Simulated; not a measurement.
# RbZn3IrAs3, PBE: a self-consistent calculation at fixed positions

Program: an electronic-structure code (development build), plane waves with its own PAW datasets. The cell is a crystal's, with a point defect. It was generated, and needn't be a real material.

## Input

Lengths are in Å, energies in eV and positions fractional. Keys for the starting density, mixing and convergence are left out.

```yaml
crystal:
  lattice:
    - [4.289341, 0.144749, 0.091624]
    - [0.144749, 4.255998, 0.027742]
    - [0.231774, 0.070176, 10.312756]
  atoms:
    - { symbol: Rb, position: [0.010925, 0.992264, 0.487804] }
    - { symbol: Zn, position: [0.98569, 0.406677, 0.178444] }
    - { symbol: Zn, position: [0.478712, 0.013459, 0.168923] }
    - { symbol: Ir, position: [0.9943, 0.525006, 0.852039] }
    - { symbol: Zn, position: [0.511735, 0.997891, 0.823823] }
    - { symbol: As, position: [0.479887, 0.489207, 0.265341] }
    - { symbol: As, position: [0.531724, 0.53376, 0.717802] }
    - { symbol: As, position: [0.002176, 0.953379, 0.98441] }
kpoints:
  mp_grid: { grid: [4, 4, 2], shift: [0.5, 0.0, 0.0] }
magnetization:
  spin_polarized: false
scf:
  occupations: { method: fermi_dirac }
  lower_state_search: "off"
hamiltonian:
  pseudopotentials: { kind: paw }
  xc: pbe
basis:
  ecutwfc: 420
```

## Result

- Free energy: -39728.2614 eV per cell, -4966.0327 eV per atom (its zero depends on the PAW datasets)
- Energy extrapolated to zero smearing: -39728.2062 eV per cell
- Valence electrons: 107
- k-points at the start of the run: 16
- Spin: not polarised

Electrons near each atom are the smooth valence density's integral over a sphere (radii in Å: Rb 1.40, Zn 1.40, Ir 1.40, As 1.40). The spheres may overlap, only waves up to 11 Å⁻¹ are summed, and the values aren't ionic charges.

| Atom | Electrons |
|---|---|
| Rb 1 | 7.44 |
| Zn 2 | 11.35 |
| Zn 3 | 11.40 |
| Ir 4 | 15.98 |
| Zn 5 | 11.37 |
| As 6 | 14.34 |
| As 7 | 14.25 |
| As 8 | 14.19 |

Long-wave Fourier components of the smooth valence density, as its integral over the cell times exp(-iG·r), in electrons:

| h k l | d, Å | Re | Im |
|---|---|---|---|
| 0 0 1 | 10.305 | 27.4 | 3.41 |
| 0 0 2 | 5.152 | -27.6 | 5.67 |
| 1 0 0 | 4.279 | -2.97 | 1.04 |
| 0 1 0 | 4.248 | -7.90 | 1.39 |
| 1 0 1 | 4.014 | 7.18 | 2.51 |
| 0 1 1 | 3.943 | -3.43 | -0.07 |
| 0 1 -1 | 3.913 | 17.9 | 2.42 |
| 1 0 -1 | 3.893 | 17.2 | -1.95 |
| 0 0 3 | 3.435 | -21.9 | 8.15 |
| 1 0 2 | 3.364 | 36.6 | 7.50 |
| 0 1 2 | 3.296 | 26.5 | 4.49 |
| 0 1 -2 | 3.260 | 37.7 | 4.92 |
| 1 0 -2 | 3.224 | 35.9 | -9.98 |
| 1 1 0 | 3.122 | -0.12 | -3.39 |

This state isn't known to be the ground state.
